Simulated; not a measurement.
# Cu2CdSnS4, a composed functional: a self-consistent calculation at fixed positions

Program: an electronic-structure code (development build), plane waves with its own PAW datasets. The cell is a known structure type with other elements put in, then strained and with its atoms displaced. It was generated, and needn't be a real material.

## Input

Lengths are in Å, energies in eV and positions fractional. Keys for the starting density, mixing and convergence are left out.

```yaml
crystal:
  lattice:
    - [-0.054001, 5.69506, -0.016795]
    - [5.579116, -0.054001, -0.06003]
    - [2.822483, 2.837295, -5.532044]
  atoms:
    - { symbol: Cu, position: [0.014924, 0.007794, 0.986118] }
    - { symbol: Cu, position: [0.734879, 0.234825, 0.51502] }
    - { symbol: Cd, position: [0.239629, 0.729744, 0.511787] }
    - { symbol: Sn, position: [0.496847, 0.503752, 0.003333] }
    - { symbol: S, position: [0.375433, 0.882826, 0.74528] }
    - { symbol: S, position: [0.139958, 0.127912, 0.254685] }
    - { symbol: S, position: [0.866448, 0.352292, 0.757288] }
    - { symbol: S, position: [0.62592, 0.619876, 0.274829] }
kpoints:
  mp_grid: { grid: [4, 4, 4], shift: [0.0, 0.0, 0.0] }
magnetization:
  spin_polarized: false
scf:
  occupations: { method: fermi_dirac }
  lower_state_search: "off"
hamiltonian:
  pseudopotentials: { kind: paw }
  xc:
    exchange: { pbe: { weight: 1.0, kappa: 0.85, mu: 0.2527 } }
    correlation: lyp
basis:
  ecutwfc: 420
```

## Result

- Free energy: -31250.3955 eV per cell, -3906.2994 eV per atom (its zero depends on the PAW datasets)
- Energy extrapolated to zero smearing: -31250.3879 eV per cell
- Valence electrons: 96
- k-points at the start of the run: 36
- Spin: not polarised

Electrons near each atom are the smooth valence density's integral over a sphere (radii in Å: Cu 1.40, Cd 1.40, Sn 1.40, S 1.32). The spheres may overlap, only waves up to 11 Å⁻¹ are summed, and the values aren't ionic charges.

| Atom | Electrons |
|---|---|
| Cu 1 | 18.43 |
| Cu 2 | 18.55 |
| Cd 3 | 18.97 |
| Sn 4 | 12.31 |
| S 5 | 5.47 |
| S 6 | 5.48 |
| S 7 | 5.46 |
| S 8 | 5.41 |

Long-wave Fourier components of the smooth valence density, as its integral over the cell times exp(-iG·r), in electrons:

| h k l | d, Å | Re | Im |
|---|---|---|---|
| 0 0 1 | 5.493 | -6.71 | 4.22 |
| 1 0 1 | 5.069 | 6.38 | -0.24 |
| 1 0 0 | 5.042 | 4.98 | -1.86 |
| 0 1 1 | 5.017 | 7.53 | 1.38 |
| 0 1 0 | 4.930 | 6.02 | -1.52 |
| 1 -1 0 | 4.023 | -5.85 | 0.41 |
| 1 1 1 | 3.947 | -5.68 | -3.02 |
| 1 -1 -1 | 3.263 | 52.7 | 12.3 |
| 1 1 2 | 3.236 | 53.8 | 12.6 |
| 1 -1 1 | 3.228 | 51.5 | -14.4 |
| 1 1 0 | 3.175 | 51.8 | -8.25 |
| 0 1 2 | 3.092 | 4.80 | 1.15 |
| 1 0 2 | 3.089 | 6.19 | 2.37 |
| 1 0 -1 | 3.071 | 7.90 | -4.09 |

This state isn't known to be the ground state.
